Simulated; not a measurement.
# O6Sr2ReDy, PBE: a self-consistent calculation at fixed positions

Program: an electronic-structure code (development build), plane waves with its own PAW datasets. The cell matches entry 1534230 of the Crystallography Open Database, at 1.024 times its volume per atom.

## Input

Lengths are in Å, energies in eV and positions fractional. Keys for the starting density, mixing and convergence are left out.

```yaml
crystal:
  lattice:
    - [0.0, 4.137639, 4.137639]
    - [4.137639, 0.0, 4.137639]
    - [4.137639, 4.137639, 0.0]
  atoms:
    - { symbol: O, position: [0.75, 0.25, 0.25] }
    - { symbol: O, position: [0.25, 0.75, 0.25] }
    - { symbol: O, position: [0.25, 0.75, 0.75] }
    - { symbol: O, position: [0.75, 0.25, 0.75] }
    - { symbol: O, position: [0.25, 0.25, 0.75] }
    - { symbol: O, position: [0.75, 0.75, 0.25] }
    - { symbol: Sr, position: [0.25, 0.25, 0.25] }
    - { symbol: Sr, position: [0.75, 0.75, 0.75] }
    - { symbol: Re, position: [0.0, 0.0, 0.0] }
    - { symbol: Dy, position: [0.5, 0.5, 0.5] }
kpoints:
  mp_grid: { grid: [4, 4, 4], shift: [0.0, 0.0, 0.0] }
magnetization:
  spin_polarized: false
scf:
  occupations: { method: fermi_dirac }
  lower_state_search: "off"
hamiltonian:
  pseudopotentials: { kind: paw }
  xc: pbe
basis:
  ecutwfc: 420
```

## Result

- Free energy: -31971.8169 eV per cell, -3197.1817 eV per atom (its zero depends on the PAW datasets)
- Energy extrapolated to zero smearing: -31971.4791 eV per cell
- Valence electrons: 91
- k-points at the start of the run: 8
- Spin: not polarised

Electrons near each atom are the smooth valence density's integral over a sphere (radii in Å: O 0.95, Sr 1.40, Re 1.40, Dy 1.40). The spheres may overlap, only waves up to 11 Å⁻¹ are summed, and the values aren't ionic charges.

| Atom | Electrons |
|---|---|
| O 1 | 5.68 |
| O 2 | 5.68 |
| O 3 | 5.68 |
| O 4 | 5.68 |
| O 5 | 5.68 |
| O 6 | 5.68 |
| Sr 7 | 7.95 |
| Sr 8 | 7.95 |
| Re 9 | 13.75 |
| Dy 10 | 18.79 |

Long-wave Fourier components of the smooth valence density, as the integral over the cell of the density times exp(-iG·r), in electrons:

| h k l | d, Å | Re | Im |
|---|---|---|---|
| 0 0 1 | 4.778 | -4.85 | 0.00 |
| 0 1 0 | 4.778 | -4.85 | 0.00 |
| 1 0 0 | 4.778 | -4.85 | 0.00 |
| 1 1 1 | 4.778 | -4.85 | 0.00 |
| 0 1 1 | 4.138 | 23.7 | 0.00 |
| 1 0 1 | 4.138 | 23.7 | 0.00 |
| 1 1 0 | 4.138 | 23.7 | 0.00 |
| 0 1 -1 | 2.926 | 20.3 | 0.00 |
| 1 0 -1 | 2.926 | 20.3 | 0.00 |
| 1 1 2 | 2.926 | 20.3 | 0.00 |
| 1 2 1 | 2.926 | 20.3 | 0.00 |
| 1 -1 0 | 2.926 | 20.3 | 0.00 |
| 2 1 1 | 2.926 | 20.3 | 0.00 |
| 0 1 2 | 2.495 | -4.41 | 0.00 |

This state isn't known to be the ground state. Spin polarisation was switched off, and a magnetic state may lie much lower.
